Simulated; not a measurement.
# SnTl2As2S6, a composed functional: a self-consistent calculation at fixed positions

Program: an electronic-structure code (development build), plane waves with its own PAW datasets. The cell is disordered. It was generated, and needn't be a real material.

## Input

Lengths are in Å, energies in eV and positions fractional. Keys for the starting density, mixing and convergence are left out.

```yaml
crystal:
  lattice:
    - [5.815466, 1.205891, -0.29811]
    - [0.154724, 6.293797, 1.270914]
    - [-0.43074, -0.538604, 8.448634]
  atoms:
    - { symbol: Sn, position: [0.281405, 0.971505, 0.43122] }
    - { symbol: Tl, position: [0.71005, 0.230686, 0.327861] }
    - { symbol: Tl, position: [0.096704, 0.686341, 0.82922] }
    - { symbol: As, position: [0.994503, 0.200806, 0.688821] }
    - { symbol: As, position: [0.327071, 0.455236, 0.540646] }
    - { symbol: S, position: [0.50598, 0.027922, 0.777981] }
    - { symbol: S, position: [0.758161, 0.642538, 0.525262] }
    - { symbol: S, position: [0.877064, 0.061746, 0.014189] }
    - { symbol: S, position: [0.635389, 0.482519, 0.841463] }
    - { symbol: S, position: [0.948283, 0.625813, 0.229194] }
    - { symbol: S, position: [0.231982, 0.280939, 0.105335] }
kpoints:
  mp_grid: { grid: [3, 3, 2], shift: [0.5, 0.0, 0.0] }
magnetization:
  spin_polarized: false
scf:
  occupations: { method: fermi_dirac }
  lower_state_search: "off"
hamiltonian:
  pseudopotentials: { kind: paw }
  xc: { exchange: rpw86, correlation: lyp }
basis:
  ecutwfc: 420
```

## Result

- Free energy: -44371.0825 eV per cell, -4033.7348 eV per atom (its zero depends on the PAW datasets)
- Energy extrapolated to zero smearing: -44370.9375 eV per cell
- Valence electrons: 106
- k-points at the start of the run: 10
- Spin: not polarised

Electrons near each atom are the smooth valence density's integral over a sphere (radii in Å: Sn 1.40, Tl 1.40, As 1.40, S 1.32). The spheres may overlap, only waves up to 11 Å⁻¹ are summed, and the values aren't ionic charges.

| Atom | Electrons |
|---|---|
| Sn 1 | 11.96 |
| Tl 2 | 11.16 |
| Tl 3 | 11.16 |
| As 4 | 13.55 |
| As 5 | 13.55 |
| S 6 | 4.95 |
| S 7 | 5.00 |
| S 8 | 4.89 |
| S 9 | 4.93 |
| S 10 | 4.90 |
| S 11 | 4.95 |

Long-wave Fourier components of the smooth valence density, as the integral over the cell of the density times exp(-iG·r), in electrons:

| h k l | d, Å | Re | Im |
|---|---|---|---|
| 0 0 1 | 8.311 | -21.3 | 12.7 |
| 0 1 0 | 6.193 | -3.00 | -15.8 |
| 1 0 0 | 5.749 | 11.5 | -9.67 |
| 0 1 1 | 5.404 | -1.19 | 1.50 |
| 1 0 -1 | 5.087 | 2.70 | 1.48 |
| 1 1 0 | 4.803 | 8.77 | 2.18 |
| 0 1 -1 | 4.620 | 4.93 | 11.5 |
| 1 0 1 | 4.436 | 15.3 | 18.9 |
| 1 1 1 | 4.166 | -0.59 | 9.85 |
| 0 0 2 | 4.156 | -2.06 | 6.90 |
| 1 1 -1 | 4.151 | -4.73 | 5.41 |
| 1 -1 0 | 3.799 | -3.70 | -0.09 |
| 0 1 2 | 3.743 | -14.5 | 12.8 |
| 1 -1 -1 | 3.743 | 8.43 | -6.76 |

This state isn't known to be the ground state.
